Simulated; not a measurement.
# Au3Ga3Mg3, r2SCAN: a self-consistent calculation at fixed positions

Program: an electronic-structure code (development build), plane waves with its own PAW datasets. The cell is strained, with displaced atoms. It was generated, and needn't be a real material.

## Input

Lengths are in Å, energies in eV and positions fractional. Keys for the starting density, mixing and convergence are left out.

```yaml
crystal:
  lattice:
    - [7.166238, 0.011157, -0.045521]
    - [-3.573457, 6.211169, 0.024242]
    - [-0.020844, 0.000783, 3.281784]
  atoms:
    - { symbol: Au, position: [0.959406, 0.983965, 0.974601] }
    - { symbol: Au, position: [0.358118, 0.63727, 0.539804] }
    - { symbol: Au, position: [0.649286, 0.337664, 0.436232] }
    - { symbol: Ga, position: [0.333024, 0.033052, 0.493076] }
    - { symbol: Ga, position: [0.76145, 0.727719, 0.463757] }
    - { symbol: Ga, position: [0.025094, 0.338259, 0.525873] }
    - { symbol: Mg, position: [0.623747, 0.005446, 0.98902] }
    - { symbol: Mg, position: [0.400488, 0.387154, 0.019027] }
    - { symbol: Mg, position: [0.026799, 0.618789, 0.037331] }
kpoints:
  mp_grid: { grid: [3, 3, 6], shift: [0.5, 0.0, 0.5] }
magnetization:
  spin_polarized: false
scf:
  occupations: { method: fermi_dirac }
  lower_state_search: "off"
hamiltonian:
  pseudopotentials: { kind: paw }
  xc: r2scan
basis:
  ecutwfc: 500
```

## Result

- Free energy: -56641.4794 eV per cell, -6293.4977 eV per atom (its zero depends on the PAW datasets)
- Energy extrapolated to zero smearing: -56641.4357 eV per cell
- Valence electrons: 126
- k-points at the start of the run: 27
- Spin: not polarised

Electrons near each atom are the smooth valence density's integral over a sphere (radii in Å: Au 1.40, Ga 1.40, Mg 1.40). The spheres may overlap, only waves up to 11 Å⁻¹ are summed, and the values aren't ionic charges.

| Atom | Electrons |
|---|---|
| Au 1 | 18.13 |
| Au 2 | 18.20 |
| Au 3 | 18.30 |
| Ga 4 | 12.35 |
| Ga 5 | 12.60 |
| Ga 6 | 12.41 |
| Mg 7 | 9.20 |
| Mg 8 | 9.39 |
| Mg 9 | 9.13 |

Long-wave Fourier components of the smooth valence density, as its integral over the cell times exp(-iG·r), in electrons:

| h k l | d, Å | Re | Im |
|---|---|---|---|
| 1 0 0 | 6.217 | -2.50 | 3.95 |
| 0 1 0 | 6.217 | -3.79 | -0.70 |
| 1 -1 0 | 6.200 | 5.36 | 1.19 |
| 1 1 0 | 3.592 | 8.32 | 9.71 |
| 2 -1 0 | 3.583 | 17.7 | 14.2 |
| 1 -2 0 | 3.583 | 18.7 | -13.3 |
| 0 0 1 | 3.282 | -17.8 | -2.94 |
| 2 0 0 | 3.108 | 8.51 | 10.0 |
| 0 2 0 | 3.108 | 8.84 | 2.79 |
| 2 -2 0 | 3.100 | -3.39 | 1.03 |
| 1 0 -1 | 2.915 | 9.12 | 0.34 |
| 1 -1 -1 | 2.914 | 21.5 | 2.52 |
| 0 1 1 | 2.903 | 15.3 | 6.05 |
| 0 1 -1 | 2.901 | 20.1 | -1.48 |

This state isn't known to be the ground state.
